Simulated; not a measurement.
# CdIn2Se4, a composed functional: a self-consistent calculation at fixed positions

Program: an electronic-structure code (development build), plane waves with its own PAW datasets. The cell is a known structure type with other elements put in, at an estimated volume. It was generated, and needn't be a real material.

## Input

Lengths are in Å, energies in eV and positions fractional. Keys for the starting density, mixing and convergence are left out.

```yaml
crystal:
  lattice:
    - [0.0, 5.910757, 0.0]
    - [5.910757, 0.0, 0.0]
    - [2.955379, 2.955379, -5.906471]
  atoms:
    - { symbol: Cd, position: [0.0, 0.0, 0.0] }
    - { symbol: In, position: [0.5, 0.5, 0.0] }
    - { symbol: In, position: [0.75, 0.25, 0.5] }
    - { symbol: Se, position: [0.37, 0.39, 0.74] }
    - { symbol: Se, position: [0.61, 0.11, 0.26] }
    - { symbol: Se, position: [0.89, 0.87, 0.74] }
    - { symbol: Se, position: [0.13, 0.63, 0.26] }
kpoints:
  mp_grid: { grid: [2, 2, 2], shift: [0, 0, 0] }
magnetization:
  spin_polarized: false
scf:
  occupations: { method: methfessel_paxton, width: 0.0807 }
hamiltonian:
  pseudopotentials: { kind: paw }
  xc: { preset: r2scan0, exx: 0.301 }
basis:
  ecutwfc: 500
```

## Result

The hybrid ran on the mesh above. Its free energy and density were then corrected to a 4×4×3 mesh, by adding the change that an r2SCAN run showed between the two meshes.

- Free energy: -41405.6152 eV per cell, -5915.0879 eV per atom (its zero depends on the PAW datasets)
- Valence electrons: 110
- k-points at the start of the run: 4
- Spin: not polarised

Electrons near each atom are the smooth valence density's integral over a sphere (radii in Å: Cd 1.40, In 1.40, Se 1.40). The spheres may overlap, only waves up to 11 Å⁻¹ are summed, and the values aren't ionic charges.

| Atom | Electrons |
|---|---|
| Cd 1 | 18.83 |
| In 2 | 11.48 |
| In 3 | 11.49 |
| Se 4 | 15.12 |
| Se 5 | 15.12 |
| Se 6 | 15.12 |
| Se 7 | 15.12 |

Long-wave Fourier components of the smooth valence density, as its integral over the cell times exp(-iG·r), in electrons:

| h k l | d, Å | Re | Im |
|---|---|---|---|
| 0 0 1 | 5.907 | 14.1 | 0.00 |
| 0 1 0 | 5.286 | 6.76 | -7.84 |
| 0 1 1 | 5.286 | 6.76 | 7.84 |
| 1 0 0 | 5.286 | 6.76 | 7.84 |
| 1 0 1 | 5.286 | 6.76 | -7.84 |
| 1 -1 0 | 4.179 | 15.6 | 0.00 |
| 1 1 1 | 4.179 | 15.6 | 0.00 |
| 1 -1 1 | 3.412 | 31.2 | 47.0 |
| 1 -1 -1 | 3.412 | 31.2 | -47.0 |
| 1 1 0 | 3.412 | 31.2 | 47.0 |
| 1 1 2 | 3.412 | 31.2 | -47.0 |
| 0 1 2 | 3.277 | 6.19 | -9.73 |
| 0 1 -1 | 3.277 | 6.19 | 9.73 |
| 1 0 2 | 3.277 | 6.19 | 9.73 |

This state isn't known to be the ground state.
